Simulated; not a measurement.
# Ga3Se3, PBE: a self-consistent calculation at fixed positions

Program: an electronic-structure code (development build), plane waves with its own PAW datasets. The cell is a known structure type with other elements put in, then strained and with its atoms displaced. It was generated, and needn't be a real material.

## Input

Lengths are in Å, energies in eV and positions fractional. Keys for the starting density, mixing and convergence are left out.

```yaml
crystal:
  lattice:
    - [4.003134, -0.004973, 0.003175]
    - [-2.005873, 3.45292, 0.009798]
    - [0.007276, 0.030127, 9.132885]
  atoms:
    - { symbol: Ga, position: [0.270309, 0.286929, 0.00128] }
    - { symbol: Ga, position: [0.675457, 0.986275, 0.668956] }
    - { symbol: Ga, position: [0.991156, 0.677701, 0.328479] }
    - { symbol: Se, position: [0.403336, 0.361798, 0.496921] }
    - { symbol: Se, position: [0.608265, 0.951327, 0.161543] }
    - { symbol: Se, position: [0.949313, 0.606576, 0.835101] }
kpoints:
  mp_grid: { grid: [5, 5, 2], shift: [0.5, 0.5, 0.0] }
magnetization:
  spin_polarized: false
scf:
  occupations: { method: fermi_dirac }
  lower_state_search: "off"
hamiltonian:
  pseudopotentials: { kind: paw }
  xc: pbe
basis:
  ecutwfc: 420
```

## Result

- Free energy: -27758.2689 eV per cell, -4626.3782 eV per atom (its zero depends on the PAW datasets)
- Energy extrapolated to zero smearing: -27758.2239 eV per cell
- Valence electrons: 87
- k-points at the start of the run: 26
- Spin: not polarised

Electrons near each atom are the smooth valence density's integral over a sphere (radii in Å: Ga 1.40, Se 1.40). The spheres may overlap, only waves up to 11 Å⁻¹ are summed, and the values aren't ionic charges.

| Atom | Electrons |
|---|---|
| Ga 1 | 11.79 |
| Ga 2 | 11.76 |
| Ga 3 | 11.79 |
| Se 4 | 14.98 |
| Se 5 | 15.00 |
| Se 6 | 14.99 |

Long-wave Fourier components of the smooth valence density, as its integral over the cell times exp(-iG·r), in electrons:

| h k l | d, Å | Re | Im |
|---|---|---|---|
| 0 0 1 | 9.133 | 1.05 | -0.32 |
| 0 0 2 | 4.566 | 0.19 | -0.10 |
| 1 -1 0 | 3.466 | 0.65 | -2.00 |
| 1 0 0 | 3.459 | -3.62 | 3.96 |
| 0 1 0 | 3.450 | -2.46 | 1.98 |
| 1 -1 -1 | 3.243 | -5.76 | 4.12 |
| 1 0 1 | 3.240 | 2.61 | 3.57 |
| 1 -1 1 | 3.239 | -3.76 | 3.75 |
| 0 1 1 | 3.235 | 7.10 | -4.38 |
| 1 0 -1 | 3.230 | 10.7 | -6.62 |
| 0 1 -1 | 3.221 | 0.47 | 5.55 |
| 0 0 3 | 3.044 | -5.55 | -1.11 |
| 1 -1 -2 | 2.764 | -1.50 | -1.55 |
| 1 0 2 | 2.764 | -4.16 | 2.77 |

This state isn't known to be the ground state.
